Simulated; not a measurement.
# HgLa, PBE: a self-consistent calculation at fixed positions

Program: an electronic-structure code (development build), plane waves with its own PAW datasets. The cell is a known structure type with other elements put in, then strained and with its atoms displaced. It was generated, and needn't be a real material.

## Input

Lengths are in Å, energies in eV and positions fractional. Keys for the starting density, mixing and convergence are left out.

```yaml
crystal:
  lattice:
    - [3.838653, -0.042581, -0.038554]
    - [-0.042581, 4.049225, -0.029796]
    - [-0.038554, -0.029796, 3.904579]
  atoms:
    - { symbol: Hg, position: [0.486814, 0.477811, 0.520239] }
    - { symbol: La, position: [0.006823, 0.997157, 0.084775] }
kpoints:
  mp_grid: { grid: [5, 5, 5], shift: [0.0, 0.5, 0.0] }
magnetization:
  spin_polarized: false
scf:
  occupations: { method: fermi_dirac }
  lower_state_search: "off"
hamiltonian:
  pseudopotentials: { kind: paw }
  xc: pbe
basis:
  ecutwfc: 420
```

## Result

- Free energy: -20064.5238 eV per cell, -10032.2619 eV per atom (its zero depends on the PAW datasets)
- Energy extrapolated to zero smearing: -20064.4828 eV per cell
- Valence electrons: 31
- k-points at the start of the run: 63
- Spin: not polarised

Electrons near each atom are the smooth valence density's integral over a sphere (radii in Å: Hg 1.40, La 1.40). The spheres may overlap, only waves up to 11 Å⁻¹ are summed, and the values aren't ionic charges.

| Atom | Electrons |
|---|---|
| Hg 1 | 18.64 |
| La 2 | 8.19 |

Long-wave Fourier components of the smooth valence density, as its integral over the cell times exp(-iG·r), in electrons:

| h k l | d, Å | Re | Im |
|---|---|---|---|
| 0 1 0 | 4.048 | -9.14 | -2.03 |
| 0 0 1 | 3.904 | -9.94 | -1.04 |
| 1 0 0 | 3.837 | -9.19 | -1.48 |
| 0 1 -1 | 2.832 | 14.5 | 4.98 |
| 1 -1 0 | 2.816 | 15.3 | -0.88 |
| 0 1 1 | 2.789 | 14.7 | -1.55 |
| 1 0 -1 | 2.765 | 14.3 | 4.01 |
| 1 1 0 | 2.755 | 14.6 | 2.47 |
| 1 0 1 | 2.709 | 14.1 | -2.27 |
| 1 -1 -1 | 2.288 | -7.27 | 0.39 |
| 1 -1 1 | 2.279 | -7.25 | 0.43 |
| 1 1 -1 | 2.278 | -6.74 | -2.08 |
| 1 1 1 | 2.225 | -7.14 | -1.98 |
| 0 2 0 | 2.024 | 9.07 | 2.22 |

This state isn't known to be the ground state.
